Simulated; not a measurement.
# Sr7F16, PBE: a self-consistent calculation at fixed positions

Program: an electronic-structure code (development build), plane waves with its own PAW datasets. The cell is a crystal's, with a point defect. It was generated, and needn't be a real material.

## Input

Lengths are in Å, energies in eV and positions fractional. Keys for the starting density, mixing and convergence are left out.

```yaml
crystal:
  lattice:
    - [0.0, 5.84219541, 5.84219541]
    - [5.84219541, 0.0, 5.84219541]
    - [5.84219541, 5.84219541, 0.0]
  atoms:
    - { symbol: Sr, position: [0.0, 0.0, 0.5] }
    - { symbol: Sr, position: [0.0, 0.5, 0.0] }
    - { symbol: Sr, position: [0.0, 0.5, 0.5] }
    - { symbol: Sr, position: [0.5, 0.0, 0.0] }
    - { symbol: Sr, position: [0.5, 0.0, 0.5] }
    - { symbol: Sr, position: [0.5, 0.5, 0.0] }
    - { symbol: Sr, position: [0.5, 0.5, 0.5] }
    - { symbol: F, position: [0.125, 0.125, 0.125], spin: 0.125 }
    - { symbol: F, position: [0.125, 0.125, 0.625], spin: 0.125 }
    - { symbol: F, position: [0.125, 0.625, 0.125], spin: 0.125 }
    - { symbol: F, position: [0.125, 0.625, 0.625] }
    - { symbol: F, position: [0.625, 0.125, 0.125], spin: 0.125 }
    - { symbol: F, position: [0.625, 0.125, 0.625] }
    - { symbol: F, position: [0.625, 0.625, 0.125] }
    - { symbol: F, position: [0.625, 0.625, 0.625] }
    - { symbol: F, position: [0.375, 0.375, 0.375] }
    - { symbol: F, position: [0.375, 0.375, 0.875] }
    - { symbol: F, position: [0.375, 0.875, 0.375] }
    - { symbol: F, position: [0.375, 0.875, 0.875], spin: 0.125 }
    - { symbol: F, position: [0.875, 0.375, 0.375] }
    - { symbol: F, position: [0.875, 0.375, 0.875], spin: 0.125 }
    - { symbol: F, position: [0.875, 0.875, 0.375], spin: 0.125 }
    - { symbol: F, position: [0.875, 0.875, 0.875], spin: 0.125 }
kpoints:
  mp_grid: { grid: [3, 3, 3], shift: [0.0, 0.0, 0.0] }
magnetization:
  spin_polarized: true
scf:
  occupations: { method: fermi_dirac, width: 0.0208 }
hamiltonian:
  pseudopotentials: { kind: paw }
  xc: pbe
basis:
  ecutwfc: 420
total_charge: -1
```

## Result

- Free energy: -37777.3813 eV per cell, -1642.4948 eV per atom (its zero depends on the PAW datasets)
- Energy extrapolated to zero smearing: -37777.3670 eV per cell
- Valence electrons: 183
- k-points at the start of the run: 4
- Spin: collinear
- Total spin moment of the cell: about 1.0 μB

Electrons near each atom are the smooth valence density's integral over a sphere (radii in Å: Sr 1.40, F 0.96). The spheres may overlap, only waves up to 11 Å⁻¹ are summed, and the values aren't ionic charges. The spin moments are the program's own, from other spheres that don't overlap.

| Atom | Electrons | Spin moment, μB |
|---|---|---|
| Sr 1 | 8.06 | 0.00 |
| Sr 2 | 8.06 | 0.00 |
| Sr 3 | 8.06 | 0.00 |
| Sr 4 | 8.06 | 0.00 |
| Sr 5 | 8.06 | 0.00 |
| Sr 6 | 8.06 | 0.00 |
| Sr 7 | 8.06 | 0.00 |
| F 8 | 6.66 | 0.12 |
| F 9 | 6.66 | 0.12 |
| F 10 | 6.66 | 0.12 |
| F 11 | 6.72 | 0.01 |
| F 12 | 6.66 | 0.12 |
| F 13 | 6.72 | 0.01 |
| F 14 | 6.72 | 0.01 |
| F 15 | 6.72 | 0.01 |
| F 16 | 6.72 | 0.01 |
| F 17 | 6.72 | 0.01 |
| F 18 | 6.72 | 0.01 |
| F 19 | 6.66 | 0.12 |
| F 20 | 6.72 | 0.01 |
| F 21 | 6.66 | 0.12 |
| F 22 | 6.66 | 0.12 |
| F 23 | 6.66 | 0.12 |

Long-wave Fourier components of the smooth valence density, as its integral over the cell times exp(-iG·r), in electrons:

| h k l | d, Å | Re | Im |
|---|---|---|---|
| 0 0 1 | 6.746 | -7.94 | 0.00 |
| 0 1 0 | 6.746 | -7.94 | 0.00 |
| 1 0 0 | 6.746 | -7.94 | 0.00 |
| 1 1 1 | 6.746 | -7.94 | 0.00 |
| 0 1 1 | 5.842 | -7.55 | 0.00 |
| 1 0 1 | 5.842 | -7.55 | 0.00 |
| 1 1 0 | 5.842 | -7.55 | 0.00 |
| 0 1 -1 | 4.131 | -6.24 | 0.00 |
| 1 0 -1 | 4.131 | -6.24 | 0.00 |
| 1 1 2 | 4.131 | -6.24 | 0.00 |
| 1 2 1 | 4.131 | -6.24 | 0.00 |
| 1 -1 0 | 4.131 | -6.24 | 0.00 |
| 2 1 1 | 4.131 | -6.24 | 0.00 |
| 0 1 2 | 3.523 | -5.45 | 0.00 |

This state isn't known to be the ground state.
